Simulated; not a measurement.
# Sn2PrNi2, r2SCAN: a self-consistent calculation at fixed positions

Program: an electronic-structure code (development build), plane waves with its own PAW datasets. The cell is a known structure type with other elements put in, at an estimated volume. It was generated, and needn't be a real material.

## Input

Lengths are in Å, energies in eV and positions fractional. Keys for the starting density, mixing and convergence are left out.

```yaml
crystal:
  lattice:
    - [0.0, 4.370156, 0.0]
    - [4.370156, 0.0, 0.0]
    - [2.185078, 2.185078, -5.037214]
  atoms:
    - { symbol: Sn, position: [0.375, 0.375, 0.25] }
    - { symbol: Sn, position: [0.625, 0.625, 0.75] }
    - { symbol: Pr, position: [0.0, 0.0, 0.0] }
    - { symbol: Ni, position: [0.75, 0.25, 0.5] }
    - { symbol: Ni, position: [0.25, 0.75, 0.5] }
kpoints:
  mp_grid: { grid: [5, 5, 4], shift: [0.5, 0.5, 0.0] }
magnetization:
  spin_polarized: false
scf:
  occupations: { method: cold, width: 0.0135 }
  lower_state_search: standard
hamiltonian:
  pseudopotentials: { kind: paw }
  xc: r2scan
basis:
  ecutwfc: 500
```

## Result

- Free energy: -30717.0292 eV per cell, -6143.4058 eV per atom (its zero depends on the PAW datasets)
- Energy extrapolated to zero smearing: -30717.0289 eV per cell
- Valence electrons: 77
- k-points at the start of the run: 33
- Spin: not polarised

Electrons near each atom are the smooth valence density's integral over a sphere (radii in Å: Sn 1.40, Pr 1.40, Ni 1.38). The spheres may overlap, only waves up to 11 Å⁻¹ are summed, and the values aren't ionic charges.

| Atom | Electrons |
|---|---|
| Sn 1 | 12.66 |
| Sn 2 | 12.66 |
| Pr 3 | 10.36 |
| Ni 4 | 17.75 |
| Ni 5 | 17.75 |

Long-wave Fourier components of the smooth valence density, as its integral over the cell times exp(-iG·r), in electrons:

| h k l | d, Å | Re | Im |
|---|---|---|---|
| 0 0 1 | 5.037 | -23.1 | 0.00 |
| 0 1 0 | 4.009 | -6.50 | 0.00 |
| 0 1 1 | 4.009 | -6.50 | 0.00 |
| 1 0 0 | 4.009 | -6.50 | 0.00 |
| 1 0 1 | 4.009 | -6.50 | 0.00 |
| 1 1 1 | 3.090 | -5.28 | 0.00 |
| 1 -1 0 | 3.090 | -5.28 | 0.00 |
| 0 1 2 | 2.663 | 14.9 | 0.00 |
| 0 1 -1 | 2.663 | 14.9 | 0.00 |
| 1 0 2 | 2.663 | 14.9 | 0.00 |
| 1 0 -1 | 2.663 | 14.9 | 0.00 |
| 1 1 0 | 2.634 | 30.0 | 0.00 |
| 1 1 2 | 2.634 | 30.0 | 0.00 |
| 1 -1 1 | 2.634 | 30.0 | 0.00 |

This state isn't known to be the ground state.
